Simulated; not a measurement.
# Se2Sb2, r2SCAN: a self-consistent calculation at fixed positions

Program: an electronic-structure code (development build), plane waves with its own PAW datasets. The cell is a known structure type with other elements put in, at an estimated volume. It was generated, and needn't be a real material.

## Input

Lengths are in Å, energies in eV and positions fractional. Keys for the starting density, mixing and convergence are left out.

```yaml
crystal:
  lattice:
    - [2.206381, 3.821562, 0.0]
    - [-2.206381, 3.821562, 0.0]
    - [0.0, 0.0, 5.861935]
  atoms:
    - { symbol: Se, position: [0.0, 0.0, 0.0] }
    - { symbol: Se, position: [0.0, 0.0, 0.5] }
    - { symbol: Sb, position: [0.3333, 0.3334, 0.25] }
    - { symbol: Sb, position: [0.6666, 0.6667, 0.75] }
kpoints:
  mp_grid: { grid: [5, 5, 3], shift: [0.0, 0.0, 0.5] }
magnetization:
  spin_polarized: false
scf:
  occupations: { method: fermi_dirac }
  lower_state_search: "off"
hamiltonian:
  pseudopotentials: { kind: paw }
  xc: r2scan
basis:
  ecutwfc: 500
```

## Result

- Free energy: -23952.5772 eV per cell, -5988.1443 eV per atom (its zero depends on the PAW datasets)
- Energy extrapolated to zero smearing: -23952.5373 eV per cell
- Valence electrons: 62
- k-points at the start of the run: 18
- Spin: not polarised

Electrons near each atom are the smooth valence density's integral over a sphere (radii in Å: Se 1.40, Sb 1.40). The spheres may overlap, only waves up to 11 Å⁻¹ are summed, and the values aren't ionic charges.

| Atom | Electrons |
|---|---|
| Se 1 | 14.98 |
| Se 2 | 14.98 |
| Sb 3 | 12.94 |
| Sb 4 | 12.94 |

Long-wave Fourier components of the smooth valence density, as its integral over the cell times exp(-iG·r), in electrons:

| h k l | d, Å | Re | Im |
|---|---|---|---|
| 0 1 0 | 3.822 | 14.3 | 0.00 |
| 1 0 0 | 3.822 | 14.3 | 0.00 |
| 1 1 0 | 3.822 | 14.3 | 0.00 |
| 0 1 1 | 3.201 | -16.1 | 0.01 |
| 0 1 -1 | 3.201 | 16.1 | -0.01 |
| 1 0 1 | 3.201 | -16.1 | -0.01 |
| 1 0 -1 | 3.201 | 16.1 | 0.01 |
| 1 1 1 | 3.201 | 16.1 | 0.00 |
| 1 1 -1 | 3.201 | -16.1 | 0.00 |
| 0 0 2 | 2.931 | 4.12 | 0.00 |
| 0 1 2 | 2.326 | 24.8 | 0.00 |
| 0 1 -2 | 2.326 | 24.8 | 0.00 |
| 1 0 2 | 2.326 | 24.8 | 0.00 |
| 1 0 -2 | 2.326 | 24.8 | 0.00 |

This state isn't known to be the ground state.
